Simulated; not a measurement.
# Sb4Be4Na4, r2SCAN: a self-consistent calculation at fixed positions

Program: an electronic-structure code (development build), plane waves with its own PAW datasets. The cell is a slab in vacuum. It was generated, and needn't be a real material.

## Input

Lengths are in Å, energies in eV and positions fractional. Keys for the starting density, mixing and convergence are left out.

```yaml
crystal:
  lattice:
    - [10.43023, 0.0, 0.0]
    - [0.872749, -4.161579, 0.0]
    - [0.0, 0.0, 22.77142709]
  atoms:
    - { symbol: Sb, position: [0.205431, 0.542665, 0.39126817] }
    - { symbol: Sb, position: [0.059962, 0.12322, 0.55145288] }
    - { symbol: Sb, position: [0.702558, 0.370359, 0.37327481] }
    - { symbol: Sb, position: [0.624405, 0.790832, 0.52574932] }
    - { symbol: Be, position: [0.625361, 0.211641, 0.47901065] }
    - { symbol: Be, position: [0.532782, 0.817393, 0.6267252] }
    - { symbol: Be, position: [0.151826, 0.975861, 0.44257631] }
    - { symbol: Be, position: [0.059226, 0.640356, 0.60135469] }
    - { symbol: Na, position: [0.909577, 0.638762, 0.45687924] }
    - { symbol: Na, position: [0.753892, 0.273603, 0.62425681] }
    - { symbol: Na, position: [0.480478, 0.856965, 0.38783484] }
    - { symbol: Na, position: [0.361392, 0.424515, 0.53183592] }
kpoints:
  mp_grid: { grid: [2, 4, 1], shift: [0.0, 0.5, 0.0] }
magnetization:
  spin_polarized: false
scf:
  occupations: { method: gaussian, width: 0.1861 }
  lower_state_search: "off"
hamiltonian:
  pseudopotentials: { kind: paw }
  xc: r2scan
efield:
  axis: 3
  dipole_correction: true
  amplitude: -0.267
basis:
  ecutwfc: 500
```

## Result

- Free energy: -32318.9109 eV per cell, -2693.2426 eV per atom (its zero depends on the PAW datasets)
- Energy extrapolated to zero smearing: -32318.8425 eV per cell
- Valence electrons: 104
- k-points at the start of the run: 4
- Spin: not polarised

Electrons near each atom are the smooth valence density's integral over a sphere (radii in Å: Sb 1.40, Be 1.31, Na 1.40). The spheres may overlap, only waves up to 11 Å⁻¹ are summed, and the values aren't ionic charges.

| Atom | Electrons |
|---|---|
| Sb 1 | 13.15 |
| Sb 2 | 13.19 |
| Sb 3 | 12.96 |
| Sb 4 | 13.34 |
| Be 5 | 1.87 |
| Be 6 | 1.27 |
| Be 7 | 1.70 |
| Be 8 | 1.49 |
| Na 9 | 8.19 |
| Na 10 | 8.16 |
| Na 11 | 8.23 |
| Na 12 | 8.15 |

Long-wave Fourier components of the smooth valence density, as its integral over the cell times exp(-iG·r), in electrons:

| h k l | d, Å | Re | Im |
|---|---|---|---|
| 0 0 1 | 22.771 | -87.7 | -11.3 |
| 0 0 2 | 11.386 | 48.2 | 14.3 |
| 1 0 0 | 10.208 | -4.09 | 9.75 |
| 1 0 1 | 9.315 | -0.99 | -1.66 |
| 1 0 -1 | 9.315 | 5.47 | -11.7 |
| 1 0 2 | 7.601 | 6.46 | -6.94 |
| 1 0 -2 | 7.601 | -3.06 | 7.04 |
| 0 0 3 | 7.590 | -6.67 | -5.87 |
| 1 0 3 | 6.091 | -7.65 | 9.01 |
| 1 0 -3 | 6.091 | -0.89 | 0.37 |
| 0 0 4 | 5.693 | -18.0 | -10.2 |
| 2 0 0 | 5.104 | -8.06 | -20.9 |
| 2 0 1 | 4.981 | 0.64 | 23.6 |
| 2 0 -1 | 4.981 | 6.04 | 10.5 |

This state isn't known to be the ground state.
